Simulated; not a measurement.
# Lu4Ca2, a composed functional: a self-consistent calculation at fixed positions

Program: an electronic-structure code (development build), plane waves with its own PAW datasets. The cell is a known structure type with other elements put in, at an estimated volume. It was generated, and needn't be a real material.

## Input

Lengths are in Å, energies in eV and positions fractional. Keys for the starting density, mixing and convergence are left out.

```yaml
crystal:
  lattice:
    - [0.0, 5.151254, 5.151254]
    - [5.151254, 0.0, 5.151254]
    - [5.151254, 5.151254, 0.0]
  atoms:
    - { symbol: Lu, position: [0.625, 0.625, 0.625] }
    - { symbol: Lu, position: [0.125, 0.625, 0.625] }
    - { symbol: Lu, position: [0.625, 0.625, 0.125] }
    - { symbol: Lu, position: [0.625, 0.125, 0.625] }
    - { symbol: Ca, position: [0.0, 0.0, 0.0] }
    - { symbol: Ca, position: [0.25, 0.25, 0.25] }
kpoints:
  mp_grid: { grid: [3, 3, 3], shift: [0.0, 0.0, 0.0] }
magnetization:
  spin_polarized: false
scf:
  occupations: { method: fermi_dirac }
  lower_state_search: "off"
hamiltonian:
  pseudopotentials: { kind: paw }
  xc: { exchange: r2scan, correlation: pbe }
basis:
  ecutwfc: 500
```

## Result

- Free energy: -62606.2174 eV per cell, -10434.3696 eV per atom (its zero depends on the PAW datasets)
- Energy extrapolated to zero smearing: -62606.0352 eV per cell
- Valence electrons: 120
- k-points at the start of the run: 4
- Spin: not polarised

Electrons near each atom are the smooth valence density's integral over a sphere (radii in Å: Lu 1.40, Ca 1.40). The spheres may overlap, only waves up to 11 Å⁻¹ are summed, and the values aren't ionic charges.

| Atom | Electrons |
|---|---|
| Lu 1 | 22.59 |
| Lu 2 | 22.59 |
| Lu 3 | 22.59 |
| Lu 4 | 22.59 |
| Ca 5 | 8.19 |
| Ca 6 | 8.19 |

Long-wave Fourier components of the smooth valence density, as its integral over the cell times exp(-iG·r), in electrons:

| h k l | d, Å | Re | Im |
|---|---|---|---|
| 0 0 1 | 5.948 | -23.2 | 23.2 |
| 0 1 0 | 5.948 | -23.2 | 23.2 |
| 1 0 0 | 5.948 | -23.2 | 23.2 |
| 1 1 1 | 5.948 | -23.2 | -23.2 |
| 1 2 1 | 3.643 | 12.9 | 0.00 |
| 2 1 1 | 3.643 | 12.9 | 0.00 |
| 0 1 -1 | 3.643 | 12.9 | 0.00 |
| 1 0 -1 | 3.643 | 12.9 | 0.00 |
| 1 1 2 | 3.643 | 12.9 | 0.00 |
| 1 -1 0 | 3.643 | 12.9 | 0.00 |
| 0 1 2 | 3.106 | 30.1 | 30.1 |
| 0 2 1 | 3.106 | 30.1 | 30.1 |
| 1 0 2 | 3.106 | 30.1 | 30.1 |
| 1 1 -1 | 3.106 | 30.1 | -30.1 |

This state isn't known to be the ground state.
